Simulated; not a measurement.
# Te2Ti2, r2SCAN: a self-consistent calculation at fixed positions

Program: an electronic-structure code (development build), plane waves with its own PAW datasets. The cell is strained, with displaced atoms. It was generated, and needn't be a real material.

## Input

Lengths are in Å, energies in eV and positions fractional. Keys for the starting density, mixing and convergence are left out.

```yaml
crystal:
  lattice:
    - [3.824163, -0.038626, -0.000471]
    - [-1.945533, 3.248583, 0.034255]
    - [-0.000784, 0.065467, 6.580844]
  atoms:
    - { symbol: Te, position: [0.373725, 0.718473, 0.190731] }
    - { symbol: Te, position: [0.659047, 0.298591, 0.771173] }
    - { symbol: Ti, position: [0.01103, 0.991582, 0.975944] }
    - { symbol: Ti, position: [0.998319, 0.927678, 0.519308] }
kpoints:
  mp_grid: { grid: [6, 6, 3], shift: [0.5, 0.0, 0.0] }
magnetization:
  spin_polarized: false
scf:
  occupations: { method: gaussian, width: 0.2837 }
  lower_state_search: "off"
hamiltonian:
  pseudopotentials: { kind: paw }
  xc: r2scan
basis:
  ecutwfc: 500
```

## Result

- Free energy: -18999.3708 eV per cell, -4749.8427 eV per atom (its zero depends on the PAW datasets)
- Energy extrapolated to zero smearing: -18999.2875 eV per cell
- Valence electrons: 56
- k-points at the start of the run: 54
- Spin: not polarised

Electrons near each atom are the smooth valence density's integral over a sphere (radii in Å: Te 1.40, Ti 1.40). The spheres may overlap, only waves up to 11 Å⁻¹ are summed, and the values aren't ionic charges.

| Atom | Electrons |
|---|---|
| Te 1 | 14.42 |
| Te 2 | 14.57 |
| Ti 3 | 11.46 |
| Ti 4 | 10.79 |

Long-wave Fourier components of the smooth valence density, as its integral over the cell times exp(-iG·r), in electrons:

| h k l | d, Å | Re | Im |
|---|---|---|---|
| 0 0 1 | 6.580 | 6.97 | 3.74 |
| 1 -1 0 | 3.320 | 2.71 | -3.76 |
| 0 0 2 | 3.290 | -2.26 | -3.84 |
| 1 0 0 | 3.261 | 3.05 | 0.83 |
| 0 1 0 | 3.228 | 9.72 | 4.08 |
| 1 -1 -1 | 2.977 | -16.8 | 3.17 |
| 1 -1 1 | 2.952 | 12.8 | 4.95 |
| 1 0 1 | 2.934 | -16.7 | 1.16 |
| 0 1 1 | 2.922 | 16.4 | 0.20 |
| 1 0 -1 | 2.910 | 10.7 | -4.99 |
| 0 1 -1 | 2.875 | -16.6 | -1.45 |
| 1 -1 -2 | 2.349 | 12.9 | -4.07 |
| 0 1 2 | 2.328 | 20.8 | 5.07 |
| 1 0 2 | 2.328 | 13.5 | 0.30 |

This state isn't known to be the ground state.
